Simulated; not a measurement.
# F2NaTl, r2SCAN: a self-consistent calculation at fixed positions

Program: an electronic-structure code (development build), plane waves with its own PAW datasets. The cell is a known structure type with other elements put in, at an estimated volume. It was generated, and needn't be a real material.

## Input

Lengths are in Å, energies in eV and positions fractional. Keys for the starting density, mixing and convergence are left out.

```yaml
crystal:
  lattice:
    - [1.697886, 2.94082, 0.0]
    - [-1.697886, 2.94082, 0.0]
    - [0.0, -1.960546, 5.575148]
  atoms:
    - { symbol: F, position: [0.25, 0.25, 0.75] }
    - { symbol: F, position: [0.75, 0.75, 0.25] }
    - { symbol: Na, position: [0.5, 0.5, 0.5] }
    - { symbol: Tl, position: [0.0, 0.0, 0.0] }
kpoints:
  mp_grid: { grid: [6, 6, 3], shift: [0.0, 0.0, 0.0] }
magnetization:
  spin_polarized: false
scf:
  occupations: { method: fermi_dirac }
  lower_state_search: "off"
hamiltonian:
  pseudopotentials: { kind: paw }
  xc: r2scan
basis:
  ecutwfc: 500
```

## Result

- Free energy: -14568.8709 eV per cell, -3642.2177 eV per atom (its zero depends on the PAW datasets)
- Energy extrapolated to zero smearing: -14568.8709 eV per cell
- Valence electrons: 36
- k-points at the start of the run: 34
- Spin: not polarised

Electrons near each atom are the smooth valence density's integral over a sphere (radii in Å: F 0.96, Na 1.40, Tl 1.40). The spheres may overlap, only waves up to 11 Å⁻¹ are summed, and the values aren't ionic charges.

| Atom | Electrons |
|---|---|
| F 1 | 6.76 |
| F 2 | 6.76 |
| Na 3 | 8.34 |
| Tl 4 | 11.40 |

Long-wave Fourier components of the smooth valence density, as its integral over the cell times exp(-iG·r), in electrons:

| h k l | d, Å | Re | Im |
|---|---|---|---|
| 0 0 1 | 5.575 | 2.59 | 0.00 |
| 1 0 0 | 2.896 | 0.17 | 0.00 |
| 1 1 -1 | 2.896 | 0.17 | 0.00 |
| 0 1 0 | 2.896 | 0.17 | 0.00 |
| 0 0 2 | 2.788 | 2.28 | 0.00 |
| 1 0 -1 | 2.774 | 2.25 | 0.00 |
| 0 1 -1 | 2.774 | 2.25 | 0.00 |
| 1 1 0 | 2.774 | 2.25 | 0.00 |
| 0 1 1 | 2.405 | 20.9 | 0.00 |
| 1 0 1 | 2.405 | 20.9 | 0.00 |
| 1 1 -2 | 2.405 | 20.9 | 0.00 |
| 1 0 -2 | 2.209 | -1.05 | 0.00 |
| 1 1 1 | 2.209 | -1.05 | 0.00 |
| 0 1 -2 | 2.209 | -1.05 | 0.00 |

This state isn't known to be the ground state.
